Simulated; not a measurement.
# AgCd, PBE: a self-consistent calculation at fixed positions

Program: an electronic-structure code (development build), plane waves with its own PAW datasets. The cell matches entry 9008796 of the Crystallography Open Database, at 0.970 times its volume per atom.

## Input

Lengths are in Å, energies in eV and positions fractional. Keys for the starting density, mixing and convergence are left out.

```yaml
crystal:
  lattice:
    - [3.296649, 0.0, 0.0]
    - [0.0, 3.296649, 0.0]
    - [0.0, 0.0, 3.296649]
  atoms:
    - { symbol: Ag, position: [0.0, 0.0, 0.0] }
    - { symbol: Cd, position: [0.5, 0.5, 0.5] }
kpoints:
  mp_grid: { grid: [6, 6, 6], shift: [0.5, 0.5, 0.5] }
magnetization:
  spin_polarized: false
scf:
  occupations: { method: fermi_dirac }
  lower_state_search: "off"
hamiltonian:
  pseudopotentials: { kind: paw }
  xc: pbe
basis:
  ecutwfc: 420
```

## Result

- Free energy: -15845.1399 eV per cell, -7922.5700 eV per atom (its zero depends on the PAW datasets)
- Energy extrapolated to zero smearing: -15845.1348 eV per cell
- Valence electrons: 39
- k-points at the start of the run: 10
- Spin: not polarised

Electrons near each atom are the smooth valence density's integral over a sphere (radii in Å: Ag 1.40, Cd 1.40). The spheres may overlap, only waves up to 11 Å⁻¹ are summed, and the values aren't ionic charges.

| Atom | Electrons |
|---|---|
| Ag 1 | 18.14 |
| Cd 2 | 18.84 |

Long-wave Fourier components of the smooth valence density, as its integral over the cell times exp(-iG·r), in electrons:

| h k l | d, Å | Re | Im |
|---|---|---|---|
| 0 0 1 | 3.297 | -0.82 | 0.00 |
| 0 1 0 | 3.297 | -0.82 | 0.00 |
| 1 0 0 | 3.297 | -0.82 | 0.00 |
| 0 1 1 | 2.331 | 21.0 | 0.00 |
| 0 1 -1 | 2.331 | 21.0 | 0.00 |
| 1 0 1 | 2.331 | 21.0 | 0.00 |
| 1 0 -1 | 2.331 | 21.0 | 0.00 |
| 1 1 0 | 2.331 | 21.0 | 0.00 |
| 1 -1 0 | 2.331 | 21.0 | 0.00 |
| 1 1 1 | 1.903 | -0.88 | 0.00 |
| 1 1 -1 | 1.903 | -0.88 | 0.00 |
| 1 -1 1 | 1.903 | -0.88 | 0.00 |
| 1 -1 -1 | 1.903 | -0.88 | 0.00 |
| 0 0 2 | 1.648 | 13.1 | 0.00 |

This state isn't known to be the ground state.
